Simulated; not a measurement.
# BaIr2Li2Ge2, PBE: a self-consistent calculation at fixed positions

Program: an electronic-structure code (development build), plane waves with its own PAW datasets. The cell is a known structure type with other elements put in, then strained and with its atoms displaced. It was generated, and needn't be a real material.

## Input

Lengths are in Å, energies in eV and positions fractional. Keys for the starting density, mixing and convergence are left out.

```yaml
crystal:
  lattice:
    - [4.455281, 0.002947, 0.001079]
    - [-2.225088, 3.845079, -0.004923]
    - [0.00034, -2.573939, 8.423934]
  atoms:
    - { symbol: Ba, position: [0.03249, 0.99748, 0.007879] }
    - { symbol: Ir, position: [0.826128, 0.712393, 0.589403] }
    - { symbol: Ir, position: [0.148009, 0.25389, 0.414723] }
    - { symbol: Li, position: [0.390968, 0.833001, 0.27434] }
    - { symbol: Li, position: [0.574445, 0.15287, 0.710944] }
    - { symbol: Ge, position: [0.775412, 0.519398, 0.271498] }
    - { symbol: Ge, position: [0.276291, 0.478812, 0.727789] }
kpoints:
  mp_grid: { grid: [5, 5, 2], shift: [0.5, 0.0, 0.5] }
magnetization:
  spin_polarized: false
scf:
  occupations: { method: fermi_dirac }
  lower_state_search: "off"
hamiltonian:
  pseudopotentials: { kind: paw }
  xc: pbe
basis:
  ecutwfc: 420
```

## Result

- Free energy: -38820.6691 eV per cell, -5545.8099 eV per atom (its zero depends on the PAW datasets)
- Energy extrapolated to zero smearing: -38820.5801 eV per cell
- Valence electrons: 78
- k-points at the start of the run: 25
- Spin: not polarised

Electrons near each atom are the smooth valence density's integral over a sphere (radii in Å: Ba 1.40, Ir 1.40, Li 1.40, Ge 1.40). The spheres may overlap, only waves up to 11 Å⁻¹ are summed, and the values aren't ionic charges.

| Atom | Electrons |
|---|---|
| Ba 1 | 7.38 |
| Ir 2 | 15.76 |
| Ir 3 | 15.72 |
| Li 4 | 2.96 |
| Li 5 | 2.98 |
| Ge 6 | 12.91 |
| Ge 7 | 12.94 |

Long-wave Fourier components of the smooth valence density, as its integral over the cell times exp(-iG·r), in electrons:

| h k l | d, Å | Re | Im |
|---|---|---|---|
| 0 0 1 | 8.421 | -23.3 | -0.13 |
| 0 0 2 | 4.210 | -8.96 | -1.33 |
| 1 0 0 | 3.813 | 14.0 | -0.33 |
| 1 -1 0 | 3.808 | 22.4 | -2.27 |
| 0 1 -1 | 3.804 | 16.2 | 2.14 |
| 1 0 -1 | 3.690 | -13.5 | 2.91 |
| 1 -1 1 | 3.687 | -21.8 | 2.86 |
| 0 1 0 | 3.677 | -17.3 | -0.27 |
| 1 0 1 | 3.291 | 3.09 | -5.78 |
| 0 1 -2 | 3.288 | 3.34 | -2.18 |
| 1 -1 -1 | 3.287 | 1.10 | -3.77 |
| 1 0 -2 | 3.067 | 0.26 | -2.35 |
| 1 -1 2 | 3.066 | 4.10 | -0.91 |
| 0 1 1 | 3.057 | 2.89 | -0.61 |

This state isn't known to be the ground state.
